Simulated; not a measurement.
# As4Tm2Au2Cd3NP, a composed functional: a self-consistent calculation at fixed positions

Program: an electronic-structure code (development build), plane waves with its own PAW datasets. The cell is a stack of two films. It was generated, and needn't be a real material.

## Input

Lengths are in Å, energies in eV and positions fractional. Keys for the starting density, mixing and convergence are left out.

```yaml
crystal:
  lattice:
    - [4.351942, 0.035763, -0.088987]
    - [-0.035763, -4.527716, 0.038496]
    - [-0.278456, -0.120461, 14.042888]
  atoms:
    - { symbol: As, position: [0.140803, 0.458413, 0.42545] }
    - { symbol: As, position: [0.663435, 0.950398, 0.06494] }
    - { symbol: Tm, position: [0.679997, 0.942753, 0.391679] }
    - { symbol: Tm, position: [0.17387, 0.484314, 0.081515] }
    - { symbol: As, position: [0.212868, 0.94356, 0.213899] }
    - { symbol: As, position: [0.684471, 0.473739, 0.220181] }
    - { symbol: Au, position: [0.178394, 0.94509, 0.538266] }
    - { symbol: Au, position: [0.699774, 0.46255, 0.530021] }
    - { symbol: Cd, position: [0.842083, 0.934783, 0.887122] }
    - { symbol: Cd, position: [0.273132, 0.436609, 0.871732] }
    - { symbol: Cd, position: [0.77889, 0.432543, 0.701632] }
    - { symbol: "N", position: [0.826411, 0.35161, 0.86846] }
    - { symbol: P, position: [0.327733, 0.941227, 0.690242] }
kpoints:
  mp_grid: { grid: [4, 4, 2], shift: [0.0, 0.5, 0.5] }
magnetization:
  spin_polarized: false
scf:
  occupations: { method: cold, width: 0.0863 }
  lower_state_search: "off"
hamiltonian:
  pseudopotentials: { kind: paw }
  xc:
    exchange: { pbe: { weight: 1.0, kappa: 0.603, mu: 0.1288 } }
    correlation: lda
basis:
  ecutwfc: 420
```

## Result

- Free energy: -97125.3329 eV per cell, -7471.1795 eV per atom (its zero depends on the PAW datasets)
- Energy extrapolated to zero smearing: -97125.3885 eV per cell
- Valence electrons: 214
- k-points at the start of the run: 16
- Spin: not polarised

Electrons near each atom are the smooth valence density's integral over a sphere (radii in Å: As 1.40, Tm 1.40, Au 1.40, Cd 1.40, N 1.02, P 1.39). The spheres may overlap, only waves up to 11 Å⁻¹ are summed, and the values aren't ionic charges.

| Atom | Electrons |
|---|---|
| As 1 | 14.09 |
| As 2 | 13.97 |
| Tm 3 | 20.92 |
| Tm 4 | 20.95 |
| As 5 | 13.88 |
| As 6 | 13.86 |
| Au 7 | 18.05 |
| Au 8 | 18.03 |
| Cd 9 | 19.04 |
| Cd 10 | 18.92 |
| Cd 11 | 18.80 |
| N 12 | 4.87 |
| P 13 | 4.48 |

Long-wave Fourier components of the smooth valence density, as its integral over the cell times exp(-iG·r), in electrons:

| h k l | d, Å | Re | Im |
|---|---|---|---|
| 0 0 1 | 14.033 | -3.57 | -4.84 |
| 0 0 2 | 7.016 | 22.6 | 5.97 |
| 0 0 3 | 4.678 | -36.0 | -5.41 |
| 0 1 0 | 4.527 | -17.1 | 0.44 |
| 1 0 0 | 4.349 | 11.8 | 15.9 |
| 0 1 1 | 4.329 | 7.90 | -15.7 |
| 0 1 -1 | 4.287 | -18.1 | 12.7 |
| 1 0 -1 | 4.202 | 15.4 | -22.4 |
| 1 0 1 | 4.108 | -5.36 | -3.65 |
| 0 1 2 | 3.833 | 7.29 | 22.9 |
| 0 1 -2 | 3.775 | 8.22 | -10.1 |
| 1 0 -2 | 3.765 | 16.8 | -12.5 |
| 1 0 2 | 3.632 | -4.83 | -7.83 |
| 0 0 4 | 3.508 | -22.7 | 6.41 |

This state isn't known to be the ground state.
